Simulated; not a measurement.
# As4Ge2Mg2, a composed functional: a self-consistent calculation at fixed positions

Program: an electronic-structure code (development build), plane waves with its own PAW datasets. The cell is a known structure type with other elements put in, at an estimated volume. It was generated, and needn't be a real material.

## Input

Lengths are in Å, energies in eV and positions fractional. Keys for the starting density, mixing and convergence are left out.

```yaml
crystal:
  lattice:
    - [0.0, 5.912415, 0.0]
    - [5.912415, 0.0, 0.0]
    - [2.956207, 2.956207, -5.210447]
  atoms:
    - { symbol: As, position: [0.6679, 0.125, 0.25] }
    - { symbol: As, position: [0.875, 0.9179, 0.75] }
    - { symbol: As, position: [0.0821, 0.625, 0.25] }
    - { symbol: As, position: [0.375, 0.3321, 0.75] }
    - { symbol: Ge, position: [0.0, 0.0, 0.0] }
    - { symbol: Ge, position: [0.75, 0.25, 0.5] }
    - { symbol: Mg, position: [0.25, 0.75, 0.5] }
    - { symbol: Mg, position: [0.5, 0.5, 0.0] }
kpoints:
  mp_grid: { grid: [4, 4, 4], shift: [0.0, 0.0, 0.0] }
magnetization:
  spin_polarized: false
scf:
  occupations: { method: fermi_dirac }
  lower_state_search: "off"
hamiltonian:
  pseudopotentials: { kind: paw }
  xc: { exchange: b88, correlation: lda }
basis:
  ecutwfc: 420
```

## Result

- Free energy: -32175.1229 eV per cell, -4021.8904 eV per atom (its zero depends on the PAW datasets)
- Energy extrapolated to zero smearing: -32175.1229 eV per cell
- Valence electrons: 108
- k-points at the start of the run: 13
- Spin: not polarised

Electrons near each atom are the smooth valence density's integral over a sphere (radii in Å: As 1.40, Ge 1.40, Mg 1.40). The spheres may overlap, only waves up to 11 Å⁻¹ are summed, and the values aren't ionic charges.

| Atom | Electrons |
|---|---|
| As 1 | 14.40 |
| As 2 | 14.40 |
| As 3 | 14.40 |
| As 4 | 14.40 |
| Ge 5 | 13.39 |
| Ge 6 | 13.39 |
| Mg 7 | 9.00 |
| Mg 8 | 9.00 |

Long-wave Fourier components of the smooth valence density, as its integral over the cell times exp(-iG·r), in electrons:

| h k l | d, Å | Re | Im |
|---|---|---|---|
| 0 1 0 | 5.142 | 8.30 | -8.30 |
| 0 1 1 | 5.142 | 8.30 | 8.30 |
| 1 0 1 | 5.142 | 8.30 | -8.30 |
| 1 0 0 | 5.142 | 8.30 | 8.30 |
| 1 1 2 | 3.261 | 34.9 | -41.4 |
| 1 -1 1 | 3.261 | 34.9 | 41.4 |
| 1 -1 -1 | 3.261 | 34.9 | -41.4 |
| 1 1 0 | 3.261 | 34.9 | 41.4 |
| 0 1 2 | 2.995 | -1.36 | 1.36 |
| 0 1 -1 | 2.995 | -1.36 | -1.36 |
| 1 0 2 | 2.995 | -1.36 | -1.36 |
| 1 0 -1 | 2.995 | -1.36 | 1.36 |
| 0 2 1 | 2.956 | -4.13 | 0.00 |
| 2 0 1 | 2.956 | -4.13 | 0.00 |

This state isn't known to be the ground state.
